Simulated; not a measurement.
# YbBi2Mg2, r2SCAN: a self-consistent calculation at fixed positions

Program: an electronic-structure code (development build), plane waves with its own PAW datasets. The cell is strained, with displaced atoms. It was generated, and needn't be a real material.

## Input

Lengths are in Å, energies in eV and positions fractional. Keys for the starting density, mixing and convergence are left out.

```yaml
crystal:
  lattice:
    - [2.356733, 3.968119, 0.02827]
    - [-2.380443, 3.981808, 0.106967]
    - [-0.127315, 0.126315, 7.888135]
  atoms:
    - { symbol: Yb, position: [0.026947, 0.959331, 0.05323] }
    - { symbol: Bi, position: [0.716573, 0.601442, 0.215634] }
    - { symbol: Bi, position: [0.37263, 0.3087, 0.779241] }
    - { symbol: Mg, position: [0.772959, 0.60526, 0.660034] }
    - { symbol: Mg, position: [0.321765, 0.372413, 0.322095] }
kpoints:
  mp_grid: { grid: [5, 5, 3], shift: [0.5, 0.0, 0.0] }
magnetization:
  spin_polarized: false
scf:
  occupations: { method: fermi_dirac }
  lower_state_search: standard
hamiltonian:
  pseudopotentials: { kind: paw }
  xc: r2scan
basis:
  ecutwfc: 500
```

## Result

- Free energy: -42482.4079 eV per cell, -8496.4816 eV per atom (its zero depends on the PAW datasets)
- Energy extrapolated to zero smearing: -42482.3870 eV per cell
- Valence electrons: 74
- k-points at the start of the run: 38
- Spin: not polarised

Electrons near each atom are the smooth valence density's integral over a sphere (radii in Å: Yb 1.40, Bi 1.40, Mg 1.40). The spheres may overlap, only waves up to 11 Å⁻¹ are summed, and the values aren't ionic charges.

| Atom | Electrons |
|---|---|
| Yb 1 | 22.10 |
| Bi 2 | 13.23 |
| Bi 3 | 13.06 |
| Mg 4 | 8.84 |
| Mg 5 | 8.96 |

Long-wave Fourier components of the smooth valence density, as its integral over the cell times exp(-iG·r), in electrons:

| h k l | d, Å | Re | Im |
|---|---|---|---|
| 0 0 1 | 7.882 | 17.5 | -7.67 |
| 0 1 0 | 4.077 | -5.53 | 0.46 |
| 1 0 0 | 4.059 | 7.05 | 0.20 |
| 1 1 0 | 3.973 | 1.91 | 3.54 |
| 0 0 2 | 3.941 | -12.3 | -13.3 |
| 0 1 1 | 3.689 | 27.1 | 1.92 |
| 1 0 -1 | 3.625 | 13.7 | 3.44 |
| 1 1 1 | 3.596 | 13.9 | -7.37 |
| 1 0 1 | 3.592 | 18.3 | -9.68 |
| 0 1 -1 | 3.557 | 12.9 | 5.77 |
| 1 1 -1 | 3.502 | 24.5 | 9.06 |
| 0 1 2 | 2.899 | 40.5 | -0.07 |
| 1 1 2 | 2.845 | 8.01 | -8.11 |
| 1 0 -2 | 2.843 | 5.73 | 11.4 |

This state isn't known to be the ground state.
